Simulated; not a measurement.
# Al4Ag4Te8, PBE: a self-consistent calculation at fixed positions

Program: an electronic-structure code (development build), plane waves with its own PAW datasets. The cell is a slab in vacuum. It was generated, and needn't be a real material.

## Input

Lengths are in Å, energies in eV and positions fractional. Keys for the starting density, mixing and convergence are left out.

```yaml
crystal:
  lattice:
    - [6.163393, 0.0, 0.0]
    - [-0.135645, -6.141881, 0.0]
    - [0.0, 0.0, 27.37068561]
  atoms:
    - { symbol: Al, position: [0.799317, 0.827763, 0.42424766] }
    - { symbol: Al, position: [0.226964, 0.286594, 0.62744417] }
    - { symbol: Al, position: [0.801305, 0.316702, 0.32200663] }
    - { symbol: Al, position: [0.360742, 0.815571, 0.53226155] }
    - { symbol: Ag, position: [0.323191, 0.292464, 0.42346313] }
    - { symbol: Ag, position: [0.77619, 0.836827, 0.63402433] }
    - { symbol: Ag, position: [0.325747, 0.815058, 0.31055123] }
    - { symbol: Ag, position: [0.863496, 0.289911, 0.53142048] }
    - { symbol: Te, position: [0.577166, 0.565317, 0.36937059] }
    - { symbol: Te, position: [0.09991, 0.022743, 0.57832739] }
    - { symbol: Te, position: [0.570418, 0.014441, 0.48293902] }
    - { symbol: Te, position: [0.03492, 0.548035, 0.68944877] }
    - { symbol: Te, position: [0.064021, 0.097685, 0.36460765] }
    - { symbol: Te, position: [0.530114, 0.572613, 0.57979986] }
    - { symbol: Te, position: [0.010482, 0.56951, 0.48446017] }
    - { symbol: Te, position: [0.583962, 0.075935, 0.68401596] }
kpoints:
  mp_grid: { grid: [3, 3, 1], shift: [0.5, 0.0, 0.0] }
magnetization:
  spin_polarized: false
scf:
  occupations: { method: fermi_dirac }
  lower_state_search: "off"
hamiltonian:
  pseudopotentials: { kind: paw }
  xc: pbe
efield:
  axis: 3
  dipole_correction: true
  amplitude: -0.035
basis:
  ecutwfc: 420
```

## Result

- Free energy: -88346.4530 eV per cell, -5521.6533 eV per atom (its zero depends on the PAW datasets)
- Energy extrapolated to zero smearing: -88346.3410 eV per cell
- Valence electrons: 216
- k-points at the start of the run: 5
- Spin: not polarised

Electrons near each atom are the smooth valence density's integral over a sphere (radii in Å: Al 1.40, Ag 1.40, Te 1.40). The spheres may overlap, only waves up to 11 Å⁻¹ are summed, and the values aren't ionic charges.

| Atom | Electrons |
|---|---|
| Al 1 | 2.15 |
| Al 2 | 2.22 |
| Al 3 | 2.09 |
| Al 4 | 2.83 |
| Ag 5 | 18.10 |
| Ag 6 | 18.33 |
| Ag 7 | 17.89 |
| Ag 8 | 18.36 |
| Te 9 | 14.30 |
| Te 10 | 14.52 |
| Te 11 | 14.47 |
| Te 12 | 14.00 |
| Te 13 | 14.28 |
| Te 14 | 14.35 |
| Te 15 | 14.34 |
| Te 16 | 14.11 |

Long-wave Fourier components of the smooth valence density, as its integral over the cell times exp(-iG·r), in electrons:

| h k l | d, Å | Re | Im |
|---|---|---|---|
| 0 0 1 | 27.371 | -157 | 7.91 |
| 0 0 2 | 13.685 | 37.0 | -7.97 |
| 0 0 3 | 9.124 | 36.5 | 3.25 |
| 0 0 4 | 6.843 | -25.4 | -2.91 |
| 1 0 0 | 6.162 | -0.28 | 4.13 |
| 0 1 0 | 6.142 | 7.43 | 0.99 |
| 1 0 1 | 6.011 | -34.0 | 6.88 |
| 1 0 -1 | 6.011 | 29.1 | -20.6 |
| 0 1 1 | 5.993 | -4.47 | 10.0 |
| 0 1 -1 | 5.993 | -0.18 | 6.65 |
| 1 0 2 | 5.619 | 42.9 | -5.07 |
| 1 0 -2 | 5.619 | -27.4 | 25.2 |
| 0 1 2 | 5.603 | 4.73 | -32.2 |
| 0 1 -2 | 5.603 | -20.5 | -17.1 |

This state isn't known to be the ground state.
